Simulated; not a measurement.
# Pt4Rb6, a composed functional: a self-consistent calculation at fixed positions

Program: an electronic-structure code (development build), plane waves with its own PAW datasets. The cell is a known structure type with other elements put in, at an estimated volume. It was generated, and needn't be a real material.

## Input

Lengths are in Å, energies in eV and positions fractional. Keys for the starting density, mixing and convergence are left out.

```yaml
crystal:
  lattice:
    - [4.721441, 4.835143, 0.0]
    - [4.721441, -4.835143, 0.0]
    - [2.493884, 0.0, -9.172684]
  atoms:
    - { symbol: Pt, position: [0.8777, 0.31344, 0.8396] }
    - { symbol: Pt, position: [0.68656, 0.1223, 0.6604] }
    - { symbol: Pt, position: [0.1223, 0.68656, 0.1604] }
    - { symbol: Pt, position: [0.31344, 0.8777, 0.3396] }
    - { symbol: Rb, position: [0.75921, 0.66429, 0.51484] }
    - { symbol: Rb, position: [0.33571, 0.24079, 0.98516] }
    - { symbol: Rb, position: [0.24079, 0.33571, 0.48516] }
    - { symbol: Rb, position: [0.66429, 0.75921, 0.01484] }
    - { symbol: Rb, position: [0.16063, 0.83937, 0.75] }
    - { symbol: Rb, position: [0.83937, 0.16063, 0.25] }
kpoints:
  mp_grid: { grid: [2, 2, 1], shift: [0, 0, 0] }
magnetization:
  spin_polarized: false
scf:
  occupations: { method: fermi_dirac }
hamiltonian:
  pseudopotentials: { kind: paw }
  xc:
    exchange: hjs_pbesol
    correlation: pbesol
    exx: { coeff: 0.216, omega: 0.222 }
basis:
  ecutwfc: 420
```

## Result

The hybrid ran on the mesh above. Its free energy and density were then corrected to a 3×3×2 mesh, by adding the change that a PBEsol run showed between the two meshes.

- Free energy: -69050.8498 eV per cell, -6905.0850 eV per atom (its zero depends on the PAW datasets)
- Valence electrons: 126
- k-points at the start of the run: 3
- Spin: not polarised

Electrons near each atom are the smooth valence density's integral over a sphere (radii in Å: Pt 1.40, Rb 1.40). The spheres may overlap, only waves up to 11 Å⁻¹ are summed, and the values aren't ionic charges.

| Atom | Electrons |
|---|---|
| Pt 1 | 16.79 |
| Pt 2 | 16.79 |
| Pt 3 | 16.79 |
| Pt 4 | 16.79 |
| Rb 5 | 7.45 |
| Rb 6 | 7.45 |
| Rb 7 | 7.45 |
| Rb 8 | 7.45 |
| Rb 9 | 7.44 |
| Rb 10 | 7.44 |

Long-wave Fourier components of the smooth valence density, as its integral over the cell times exp(-iG·r), in electrons:

| h k l | d, Å | Re | Im |
|---|---|---|---|
| 0 1 0 | 6.632 | 12.1 | 0.00 |
| 1 0 0 | 6.632 | 12.1 | 0.00 |
| 0 1 1 | 5.940 | 21.0 | 0.00 |
| 1 0 1 | 5.940 | -21.0 | 0.00 |
| 0 1 -1 | 4.945 | -41.0 | 0.00 |
| 1 0 -1 | 4.945 | 41.0 | 0.00 |
| 1 -1 0 | 4.835 | -39.4 | 0.00 |
| 0 0 2 | 4.586 | -13.1 | 0.00 |
| 1 1 0 | 4.556 | 11.3 | 0.00 |
| 1 -1 1 | 4.277 | -6.83 | 0.00 |
| 1 -1 -1 | 4.277 | 6.83 | 0.00 |
| 0 1 2 | 4.162 | -5.55 | 0.00 |
| 1 0 2 | 4.162 | -5.55 | 0.00 |
| 1 1 2 | 3.763 | 5.35 | 0.00 |

This state isn't known to be the ground state.
